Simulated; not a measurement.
# NaFeSe2In8, a composed functional: a self-consistent calculation at fixed positions

Program: an electronic-structure code (development build), plane waves with its own PAW datasets. The cell is a known structure type with other elements put in, at an estimated volume. It was generated, and needn't be a real material.

## Input

Lengths are in Å, energies in eV and positions fractional. Keys for the starting density, mixing and convergence are left out.

```yaml
crystal:
  lattice:
    - [5.16722, 3.405682, 0.0]
    - [5.16722, -3.405682, 0.0]
    - [0.383583, 0.0, -9.001659]
  atoms:
    - { symbol: Na, position: [0.0, 0.0, 0.5] }
    - { symbol: Fe, position: [0.0, 0.0, 0.0] }
    - { symbol: Se, position: [0.3652, 0.3652, 0.77589] }
    - { symbol: Se, position: [0.6348, 0.6348, 0.22411] }
    - { symbol: In, position: [0.2362, 0.2362, 0.9565] }
    - { symbol: In, position: [0.7638, 0.7638, 0.0435] }
    - { symbol: In, position: [0.2862, 0.2862, 0.5754] }
    - { symbol: In, position: [0.7138, 0.7138, 0.4246] }
    - { symbol: In, position: [0.7285, 0.2359, 0.7952] }
    - { symbol: In, position: [0.7641, 0.2715, 0.2048] }
    - { symbol: In, position: [0.2715, 0.7641, 0.2048] }
    - { symbol: In, position: [0.2359, 0.7285, 0.7952] }
kpoints:
  mp_grid: { grid: [3, 3, 2], shift: [0.5, 0.5, 0.0] }
magnetization:
  spin_polarized: false
scf:
  occupations: { method: fermi_dirac }
  lower_state_search: "off"
hamiltonian:
  pseudopotentials: { kind: paw }
  xc: { exchange: r2scan, correlation: pbe }
basis:
  ecutwfc: 500
```

## Result

- Free energy: -61794.7868 eV per cell, -5149.5656 eV per atom (its zero depends on the PAW datasets)
- Energy extrapolated to zero smearing: -61794.6630 eV per cell
- Valence electrons: 161
- k-points at the start of the run: 8
- Spin: not polarised

Electrons near each atom are the smooth valence density's integral over a sphere (radii in Å: Na 1.40, Fe 1.40, Se 1.40, In 1.40). The spheres may overlap, only waves up to 11 Å⁻¹ are summed, and the values aren't ionic charges.

| Atom | Electrons |
|---|---|
| Na 1 | 8.31 |
| Fe 2 | 15.99 |
| Se 3 | 17.08 |
| Se 4 | 17.08 |
| In 5 | 11.95 |
| In 6 | 11.95 |
| In 7 | 11.90 |
| In 8 | 11.90 |
| In 9 | 11.88 |
| In 10 | 11.88 |
| In 11 | 11.88 |
| In 12 | 11.88 |

Long-wave Fourier components of the smooth valence density, as its integral over the cell times exp(-iG·r), in electrons:

| h k l | d, Å | Re | Im |
|---|---|---|---|
| 0 0 1 | 9.002 | 27.0 | 0.00 |
| 0 1 0 | 5.686 | 0.04 | 0.00 |
| 1 0 0 | 5.686 | 0.04 | 0.00 |
| 1 1 0 | 5.162 | 20.2 | 0.00 |
| 0 1 1 | 4.859 | 43.6 | 0.00 |
| 1 0 1 | 4.859 | 43.6 | 0.00 |
| 0 1 -1 | 4.757 | -25.4 | 0.00 |
| 1 0 -1 | 4.757 | -25.4 | 0.00 |
| 1 1 1 | 4.563 | -23.6 | 0.00 |
| 0 0 2 | 4.501 | -8.29 | 0.00 |
| 1 1 -1 | 4.398 | 50.1 | 0.00 |
| 0 1 2 | 3.570 | 35.5 | 0.00 |
| 1 0 2 | 3.570 | 35.5 | 0.00 |
| 0 1 -2 | 3.489 | 32.9 | 0.00 |

This state isn't known to be the ground state.
